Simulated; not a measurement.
# Be2Cu2, PBE with spin-orbit coupling: a self-consistent calculation at fixed positions

Program: an electronic-structure code (development build), plane waves with its own PAW datasets. The cell is strained, with displaced atoms. It was generated, and needn't be a real material.

## Input

Lengths are in Å, energies in eV and positions fractional. Keys for the starting density, mixing and convergence are left out.

```yaml
crystal:
  lattice:
    - [2.674632, 0.066678, -2.647225]
    - [0.015775, 2.651543, -0.050904]
    - [2.728049, -0.035129, 2.700641]
  atoms:
    - { symbol: Be, position: [0.064735, 0.067796, 0.00171] }
    - { symbol: Be, position: [0.469632, 0.067907, 0.523071] }
    - { symbol: Cu, position: [0.032979, 0.463056, 0.512766], spin: 1, spin_axis: [0.71064, -0.00915, 0.7035] }
    - { symbol: Cu, position: [0.420784, 0.489044, 0.032033], spin: 1, spin_axis: [0.71064, -0.00915, 0.7035] }
kpoints:
  mp_grid: { grid: [5, 7, 5], shift: [0.0, 0.5, 0.0] }
magnetization:
  noncollinear: true
  spin_orbit: true
scf:
  occupations: { method: fermi_dirac }
hamiltonian:
  pseudopotentials: { kind: paw_fr }
  xc: pbe
basis:
  ecutwfc: 420
```

## Result

- Free energy: -13435.0739 eV per cell, -3358.7685 eV per atom (its zero depends on the PAW datasets)
- Energy extrapolated to zero smearing: -13435.0557 eV per cell
- Valence electrons: 42
- k-points at the start of the run: 175
- Spin: spinor wavefunctions, with every site's spin moment under 0.01 μB

Electrons near each atom are the smooth valence density's integral over a sphere (radii in Å: Be 1.31, Cu 1.40). The spheres may overlap, only waves up to 11 Å⁻¹ are summed, and the values aren't ionic charges.

| Atom | Electrons |
|---|---|
| Be 1 | 3.16 |
| Be 2 | 2.57 |
| Cu 3 | 19.18 |
| Cu 4 | 19.31 |

Long-wave Fourier components of the smooth valence density, as the integral over the cell of the density times exp(-iG·r), in electrons:

| h k l | d, Å | Re | Im |
|---|---|---|---|
| 0 0 1 | 3.838 | -0.26 | -1.78 |
| 1 0 0 | 3.761 | 1.54 | -11.5 |
| 1 0 1 | 2.701 | -25.6 | -0.31 |
| 1 0 -1 | 2.672 | -23.3 | -7.16 |
| 0 1 0 | 2.650 | -26.2 | -4.53 |
| 1 1 0 | 2.204 | -2.04 | 6.15 |
| 0 1 -1 | 2.200 | -0.15 | 0.49 |
| 0 1 1 | 2.162 | -0.01 | 3.43 |
| 1 -1 0 | 2.131 | 0.14 | 9.92 |
| 0 0 2 | 1.919 | 20.8 | -6.02 |
| 1 1 -1 | 1.919 | 18.7 | 8.70 |
| 1 1 1 | 1.903 | 20.9 | 3.25 |
| 2 0 0 | 1.881 | 15.5 | 4.66 |
| 1 -1 1 | 1.880 | 19.7 | -2.90 |

This state isn't known to be the ground state.
